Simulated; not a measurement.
# RbBrS2, PBE: a self-consistent calculation at fixed positions

Program: an electronic-structure code (development build), plane waves with its own PAW datasets. The cell is a known structure type with other elements put in, at an estimated volume. It was generated, and needn't be a real material.

## Input

Lengths are in Å, energies in eV and positions fractional. Keys for the starting density, mixing and convergence are left out.

```yaml
crystal:
  lattice:
    - [4.176687, 0.0, 0.0]
    - [-2.088344, 3.617129, 0.0]
    - [-2.088344, 1.205713, 7.772439]
  atoms:
    - { symbol: Rb, position: [0.0, 0.0, 0.0] }
    - { symbol: Br, position: [0.5, 0.5, 0.5] }
    - { symbol: S, position: [0.2324, 0.7676, 0.6972] }
    - { symbol: S, position: [0.7676, 0.2324, 0.3028] }
kpoints:
  mp_grid: { grid: [5, 5, 3], shift: [0.0, 0.0, 0.0] }
magnetization:
  spin_polarized: false
scf:
  occupations: { method: fermi_dirac, width: 0.0688 }
  lower_state_search: "off"
hamiltonian:
  pseudopotentials: { kind: paw }
  xc: pbe
basis:
  ecutwfc: 420
```

## Result

- Free energy: -7853.4042 eV per cell, -1963.3510 eV per atom (its zero depends on the PAW datasets)
- Energy extrapolated to zero smearing: -7853.3552 eV per cell
- Valence electrons: 28
- k-points at the start of the run: 24
- Spin: not polarised

Electrons near each atom are the smooth valence density's integral over a sphere (radii in Å: Rb 1.40, Br 1.40, S 1.32). The spheres may overlap, only waves up to 11 Å⁻¹ are summed, and the values aren't ionic charges.

| Atom | Electrons |
|---|---|
| Rb 1 | 7.47 |
| Br 2 | 5.73 |
| S 3 | 5.01 |
| S 4 | 5.01 |

Long-wave Fourier components of the smooth valence density, as its integral over the cell times exp(-iG·r), in electrons:

| h k l | d, Å | Re | Im |
|---|---|---|---|
| 0 0 1 | 7.772 | -1.85 | 0.00 |
| 0 0 2 | 3.886 | 3.49 | 0.00 |
| 0 1 0 | 3.574 | 2.23 | 0.00 |
| 1 0 0 | 3.574 | 2.23 | 0.00 |
| 1 -1 -1 | 3.574 | 2.23 | 0.00 |
| 1 0 -1 | 3.455 | 2.05 | 0.00 |
| 1 -1 0 | 3.455 | 2.05 | 0.00 |
| 0 1 1 | 3.455 | 2.05 | 0.00 |
| 0 1 -1 | 3.074 | 12.0 | 0.00 |
| 1 0 1 | 3.074 | 12.0 | 0.00 |
| 1 -1 -2 | 3.074 | 12.0 | 0.00 |
| 0 1 2 | 2.858 | 3.84 | 0.00 |
| 1 0 -2 | 2.858 | 3.84 | 0.00 |
| 1 -1 1 | 2.858 | 3.84 | 0.00 |

This state isn't known to be the ground state.
